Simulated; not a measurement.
# Sr4Fe2F2O6, PBE: a self-consistent calculation at fixed positions

Program: an electronic-structure code (development build), plane waves with its own PAW datasets. The cell is a slab in vacuum. It was generated, and needn't be a real material.

## Input

Lengths are in Å, energies in eV and positions fractional. Keys for the starting density, mixing and convergence are left out.

```yaml
crystal:
  lattice:
    - [3.815267, 0.0, 0.0]
    - [0.337088, 13.688592, 0.0]
    - [0.0, 0.0, 12.564559]
  atoms:
    - { symbol: Sr, position: [0.273255, 0.932134, 0.18849] }
    - { symbol: Sr, position: [0.791714, 0.189801, 0.264187] }
    - { symbol: Sr, position: [0.290402, 0.665139, 0.259358] }
    - { symbol: Sr, position: [0.80449, 0.452393, 0.180846] }
    - { symbol: Fe, position: [0.774267, 0.756564, 0.085742] }
    - { symbol: Fe, position: [0.255922, 0.291145, 0.083656] }
    - { symbol: F, position: [0.748321, 0.947667, 0.026107] }
    - { symbol: F, position: [0.258356, 0.100284, 0.140261] }
    - { symbol: O, position: [0.254988, 0.774636, 0.088262] }
    - { symbol: O, position: [0.80622, 0.803054, 0.223397] }
    - { symbol: O, position: [0.7811, 0.272322, 0.074987] }
    - { symbol: O, position: [0.246165, 0.30318, 0.23661] }
    - { symbol: O, position: [0.79193, 0.609551, 0.126308] }
    - { symbol: O, position: [0.256616, 0.427381, 0.025021] }
kpoints:
  mp_grid: { grid: [5, 2, 1], shift: [0.0, 0.5, 0.0] }
magnetization:
  spin_polarized: false
scf:
  occupations: { method: fermi_dirac }
  lower_state_search: "off"
hamiltonian:
  pseudopotentials: { kind: paw }
  xc: pbe
basis:
  ecutwfc: 420
```

## Result

- Free energy: -28161.1333 eV per cell, -2011.5095 eV per atom (its zero depends on the PAW datasets)
- Energy extrapolated to zero smearing: -28160.9152 eV per cell
- Valence electrons: 122
- k-points at the start of the run: 5
- Spin: not polarised

Electrons near each atom are the smooth valence density's integral over a sphere (radii in Å: Sr 1.40, Fe 1.40, F 0.96, O 0.95). The spheres may overlap, only waves up to 11 Å⁻¹ are summed, and the values aren't ionic charges.

| Atom | Electrons |
|---|---|
| Sr 1 | 8.04 |
| Sr 2 | 8.05 |
| Sr 3 | 8.05 |
| Sr 4 | 8.11 |
| Fe 5 | 16.04 |
| Fe 6 | 16.01 |
| F 7 | 6.58 |
| F 8 | 6.65 |
| O 9 | 5.61 |
| O 10 | 5.61 |
| O 11 | 5.57 |
| O 12 | 5.60 |
| O 13 | 5.54 |
| O 14 | 5.39 |

Long-wave Fourier components of the smooth valence density, as its integral over the cell times exp(-iG·r), in electrons:

| h k l | d, Å | Re | Im |
|---|---|---|---|
| 0 1 0 | 13.689 | -2.75 | 0.28 |
| 0 0 1 | 12.565 | 66.7 | -80.7 |
| 0 1 1 | 9.256 | -0.81 | 2.57 |
| 0 1 -1 | 9.256 | -2.34 | -1.02 |
| 0 2 0 | 6.844 | -32.9 | 13.8 |
| 0 0 2 | 6.282 | -7.18 | -63.7 |
| 0 2 1 | 6.010 | -14.7 | 39.3 |
| 0 2 -1 | 6.010 | -19.9 | -6.84 |
| 0 1 2 | 5.710 | 2.23 | 0.93 |
| 0 1 -2 | 5.710 | -3.01 | -2.35 |
| 0 2 2 | 4.628 | 10.4 | 31.0 |
| 0 2 -2 | 4.628 | -9.93 | -6.42 |
| 0 3 0 | 4.563 | 8.96 | -0.68 |
| 0 3 1 | 4.289 | 8.72 | -6.44 |

This state isn't known to be the ground state.
